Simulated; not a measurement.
# TlHo, PBE: a self-consistent calculation at fixed positions

Program: an electronic-structure code (development build), plane waves with its own PAW datasets. The cell is a slab in vacuum. It was generated, and needn't be a real material.

## Input

Lengths are in Å, energies in eV and positions fractional. Keys for the starting density, mixing and convergence are left out.

```yaml
crystal:
  lattice:
    - [5.23428, 0.0, 0.0]
    - [0.0216, 3.668996, 0.0]
    - [0.0, 0.0, 13.609721]
  atoms:
    - { symbol: Tl, position: [0.736813, 0.515238, 0.110877] }
    - { symbol: Ho, position: [0.269823, 0.067942, 0.093771] }
kpoints:
  mp_grid: { grid: [4, 5, 1], shift: [0.5, 0.5, 0.0] }
magnetization:
  spin_polarized: false
scf:
  occupations: { method: fermi_dirac, width: 0.0136 }
  lower_state_search: "off"
hamiltonian:
  pseudopotentials: { kind: paw }
  xc: pbe
basis:
  ecutwfc: 420
```

## Result

- Free energy: -22759.7644 eV per cell, -11379.8822 eV per atom (its zero depends on the PAW datasets)
- Energy extrapolated to zero smearing: -22759.7466 eV per cell
- Valence electrons: 34
- k-points at the start of the run: 10
- Spin: not polarised

Electrons near each atom are the smooth valence density's integral over a sphere (radii in Å: Tl 1.40, Ho 1.40). The spheres may overlap, only waves up to 11 Å⁻¹ are summed, and the values aren't ionic charges.

| Atom | Electrons |
|---|---|
| Tl 1 | 11.34 |
| Ho 2 | 18.92 |

Long-wave Fourier components of the smooth valence density, as its integral over the cell times exp(-iG·r), in electrons:

| h k l | d, Å | Re | Im |
|---|---|---|---|
| 0 0 1 | 13.610 | 26.6 | -19.4 |
| 0 0 2 | 6.805 | 9.21 | -28.6 |
| 1 0 0 | 5.234 | -3.05 | -6.99 |
| 1 0 1 | 4.885 | -5.48 | -4.73 |
| 1 0 -1 | 4.885 | 0.64 | -8.19 |
| 0 0 3 | 4.537 | -8.12 | -25.1 |
| 1 0 2 | 4.149 | -6.88 | -1.91 |
| 1 0 -2 | 4.149 | 5.07 | -7.17 |
| 0 1 0 | 3.669 | 5.44 | -5.48 |
| 0 1 1 | 3.542 | 2.12 | -6.89 |
| 0 1 -1 | 3.542 | 8.00 | -2.19 |
| 1 0 3 | 3.428 | -7.04 | 1.43 |
| 1 0 -3 | 3.428 | 8.44 | -3.37 |
| 0 0 4 | 3.402 | -18.0 | -13.3 |

This state isn't known to be the ground state.
